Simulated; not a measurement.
# NaVSe2, PBE with spin-orbit coupling: a self-consistent calculation at fixed positions

Program: an electronic-structure code (development build), plane waves with its own PAW datasets. The cell is a known structure type with other elements put in, at an estimated volume. It was generated, and needn't be a real material.

## Input

Lengths are in Å, energies in eV and positions fractional. Keys for the starting density, mixing and convergence are left out.

```yaml
crystal:
  lattice:
    - [1.950907, 3.379068, 0.0]
    - [-1.950907, 3.379068, 0.0]
    - [0.0, -2.252709, 6.659475]
  atoms:
    - { symbol: Na, position: [0.0, 0.0, 0.0] }
    - { symbol: V, position: [0.5, 0.5, 0.5], spin: 2, spin_axis: [0.0, -0.32043, 0.94727] }
    - { symbol: Se, position: [0.24238, 0.24238, 0.72714] }
    - { symbol: Se, position: [0.75762, 0.75762, 0.27286] }
kpoints:
  mp_grid: { grid: [5, 5, 3], shift: [0.0, 0.0, 0.5] }
magnetization:
  noncollinear: true
  spin_orbit: true
scf:
  occupations: { method: fermi_dirac }
hamiltonian:
  pseudopotentials: { kind: paw_fr }
  xc: pbe
basis:
  ecutwfc: 420
```

## Result

- Free energy: -15340.6780 eV per cell, -3835.1695 eV per atom (its zero depends on the PAW datasets)
- Energy extrapolated to zero smearing: -15340.6144 eV per cell
- Valence electrons: 54
- k-points at the start of the run: 24
- Spin: spinor wavefunctions
- Total spin moment of the cell: about (0.0, -0.1, 2.0) μB

Electrons near each atom are the smooth valence density's integral over a sphere (radii in Å: Na 1.40, V 1.40, Se 1.40). The spheres may overlap, only waves up to 11 Å⁻¹ are summed, and the values aren't ionic charges. The spin moments are the program's own, under a smooth weight round each atom that overlaps its neighbours', so an atom can show some of a neighbour's spin and they needn't add up to the total.

| Atom | Electrons | Spin moment (x, y, z), μB |
|---|---|---|
| Na 1 | 8.29 | 0.00, 0.00, -0.01 |
| V 2 | 11.75 | 0.00, -0.08, 1.84 |
| Se 3 | 15.06 | 0.00, 0.00, -0.07 |
| Se 4 | 15.06 | 0.00, 0.00, -0.07 |

Long-wave Fourier components of the smooth valence density, as its integral over the cell times exp(-iG·r), in electrons:

| h k l | d, Å | Re | Im |
|---|---|---|---|
| 0 0 1 | 6.660 | -7.58 | 0.00 |
| 1 0 0 | 3.332 | -0.84 | 0.00 |
| 0 1 0 | 3.332 | -0.84 | 0.00 |
| 1 1 -1 | 3.332 | -0.84 | 0.00 |
| 0 0 2 | 3.330 | -6.55 | 0.00 |
| 1 0 -1 | 3.201 | -7.18 | 0.00 |
| 0 1 -1 | 3.201 | -7.18 | 0.00 |
| 1 1 0 | 3.201 | -7.18 | 0.00 |
| 1 0 1 | 2.799 | 34.7 | 0.00 |
| 0 1 1 | 2.799 | 34.7 | 0.00 |
| 1 1 -2 | 2.799 | 34.7 | 0.00 |
| 1 1 1 | 2.580 | 3.48 | 0.00 |
| 1 0 -2 | 2.580 | 3.48 | 0.00 |
| 0 1 -2 | 2.580 | 3.48 | 0.00 |

This state isn't known to be the ground state.
